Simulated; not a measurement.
# Bi4B4, LDA: a self-consistent calculation at fixed positions

Program: an electronic-structure code (development build), plane waves with its own PAW datasets. The cell is a known structure type with other elements put in, at an estimated volume. It was generated, and needn't be a real material.

## Input

Lengths are in Å, energies in eV and positions fractional. Keys for the starting density, mixing and convergence are left out.

```yaml
crystal:
  lattice:
    - [5.52929, 0.0, 0.0]
    - [0.0, 7.39742, 0.0]
    - [0.0, 0.0, 3.895849]
  atoms:
    - { symbol: Bi, position: [0.13, 0.18, 0.25] }
    - { symbol: Bi, position: [0.87, 0.82, 0.75] }
    - { symbol: Bi, position: [0.63, 0.32, 0.75] }
    - { symbol: Bi, position: [0.37, 0.68, 0.25] }
    - { symbol: B, position: [0.61, 0.03, 0.25] }
    - { symbol: B, position: [0.39, 0.97, 0.75] }
    - { symbol: B, position: [0.11, 0.47, 0.75] }
    - { symbol: B, position: [0.89, 0.53, 0.25] }
kpoints:
  mp_grid: { grid: [3, 3, 5], shift: [0.0, 0.5, 0.5] }
magnetization:
  spin_polarized: false
scf:
  occupations: { method: fermi_dirac }
  lower_state_search: "off"
hamiltonian:
  pseudopotentials: { kind: paw }
  xc: lda
basis:
  ecutwfc: 420
```

## Result

- Free energy: -48931.1022 eV per cell, -6116.3878 eV per atom (its zero depends on the PAW datasets)
- Energy extrapolated to zero smearing: -48931.0344 eV per cell
- Valence electrons: 72
- k-points at the start of the run: 12
- Spin: not polarised

Electrons near each atom are the smooth valence density's integral over a sphere (radii in Å: Bi 1.40, B 1.15). The spheres may overlap, only waves up to 11 Å⁻¹ are summed, and the values aren't ionic charges.

| Atom | Electrons |
|---|---|
| Bi 1 | 12.72 |
| Bi 2 | 12.72 |
| Bi 3 | 12.72 |
| Bi 4 | 12.72 |
| B 5 | 2.26 |
| B 6 | 2.26 |
| B 7 | 2.26 |
| B 8 | 2.26 |

Long-wave Fourier components of the smooth valence density, as its integral over the cell times exp(-iG·r), in electrons:

| h k l | d, Å | Re | Im |
|---|---|---|---|
| 1 1 0 | 4.429 | 6.41 | 0.00 |
| 1 -1 0 | 4.429 | 6.41 | 0.00 |
| 0 2 0 | 3.699 | -17.9 | 0.00 |
| 1 0 1 | 3.185 | -20.6 | 0.00 |
| 1 0 -1 | 3.185 | 20.6 | 0.00 |
| 1 2 0 | 3.074 | -16.8 | 0.00 |
| 1 -2 0 | 3.074 | 16.8 | 0.00 |
| 1 1 1 | 2.925 | -18.2 | 0.00 |
| 1 1 -1 | 2.925 | 18.2 | 0.00 |
| 1 -1 1 | 2.925 | 18.2 | 0.00 |
| 1 -1 -1 | 2.925 | -18.2 | 0.00 |
| 2 0 0 | 2.765 | -1.10 | 0.00 |
| 0 2 1 | 2.682 | -22.8 | 0.00 |
| 0 2 -1 | 2.682 | 22.8 | 0.00 |

This state isn't known to be the ground state.
